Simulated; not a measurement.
# O8Cd4Sn2, a composed functional: a self-consistent calculation at fixed positions

Program: an electronic-structure code (development build), plane waves with its own PAW datasets. The cell is a crystal's, with a point defect. It was generated, and needn't be a real material.

## Input

Lengths are in Å, energies in eV and positions fractional. Keys for the starting density, mixing and convergence are left out.

```yaml
crystal:
  lattice:
    - [5.550995, 0.056631, -0.118546]
    - [0.100968, 9.491694, -0.001694]
    - [-0.068251, -0.000547, 3.176309]
  atoms:
    - { symbol: O, position: [0.340348, 0.303194, 0.010839] }
    - { symbol: O, position: [0.621978, 0.69111, 0.955233] }
    - { symbol: O, position: [0.886724, 0.198339, 0.027736] }
    - { symbol: O, position: [0.125428, 0.801045, 0.046602] }
    - { symbol: Cd, position: [0.065297, 0.32374, 0.566142] }
    - { symbol: Sn, position: [0.953002, 0.672558, 0.473174] }
    - { symbol: Cd, position: [0.555799, 0.172786, 0.495407] }
    - { symbol: Cd, position: [0.429219, 0.81469, 0.472597] }
    - { symbol: Sn, position: [0.977631, 0.994713, 0.963362] }
    - { symbol: Cd, position: [0.492187, 0.504839, 0.028113] }
    - { symbol: O, position: [0.211968, 0.06446, 0.539144] }
    - { symbol: O, position: [0.810458, 0.93953, 0.507524] }
    - { symbol: O, position: [0.711518, 0.455787, 0.535698] }
    - { symbol: O, position: [0.293283, 0.547517, 0.495075] }
kpoints:
  mp_grid: { grid: [3, 2, 6], shift: [0.5, 0.0, 0.0] }
magnetization:
  spin_polarized: false
scf:
  occupations: { method: cold, width: 0.0318 }
  lower_state_search: "off"
hamiltonian:
  pseudopotentials: { kind: paw }
  xc: { exchange: r2scan, correlation: pbe }
total_charge: -1
basis:
  ecutwfc: 500
```

## Result

- Free energy: -49675.8523 eV per cell, -3548.2752 eV per atom (its zero depends on the PAW datasets)
- Energy extrapolated to zero smearing: -49675.8517 eV per cell
- Valence electrons: 157
- k-points at the start of the run: 20
- Spin: not polarised

Electrons near each atom are the smooth valence density's integral over a sphere (radii in Å: O 0.95, Cd 1.40, Sn 1.40). The spheres may overlap, only waves up to 11 Å⁻¹ are summed, and the values aren't ionic charges.

| Atom | Electrons |
|---|---|
| O 1 | 5.78 |
| O 2 | 5.78 |
| O 3 | 5.78 |
| O 4 | 5.86 |
| Cd 5 | 18.94 |
| Sn 6 | 12.26 |
| Cd 7 | 18.71 |
| Cd 8 | 18.85 |
| Sn 9 | 13.34 |
| Cd 10 | 19.89 |
| O 11 | 5.76 |
| O 12 | 5.96 |
| O 13 | 5.73 |
| O 14 | 5.82 |

Long-wave Fourier components of the smooth valence density, as its integral over the cell times exp(-iG·r), in electrons:

| h k l | d, Å | Re | Im |
|---|---|---|---|
| 0 1 0 | 9.490 | -5.14 | -4.09 |
| 1 0 0 | 5.546 | -9.65 | -5.78 |
| 1 1 0 | 4.832 | 14.2 | -2.32 |
| 1 -1 0 | 4.746 | 12.0 | 9.16 |
| 0 2 0 | 4.745 | -9.81 | 1.76 |
| 1 2 0 | 3.643 | 10.1 | 13.3 |
| 1 -2 0 | 3.569 | -15.5 | -2.78 |
| 0 0 1 | 3.174 | -27.1 | 2.02 |
| 0 3 0 | 3.163 | -12.4 | 0.94 |
| 0 1 1 | 3.010 | -0.17 | 4.55 |
| 0 1 -1 | 3.010 | -15.2 | 3.22 |
| 1 0 -1 | 2.807 | 0.96 | -4.71 |
| 2 0 0 | 2.773 | 37.0 | 0.75 |
| 1 3 0 | 2.773 | 51.7 | 3.41 |

This state isn't known to be the ground state.
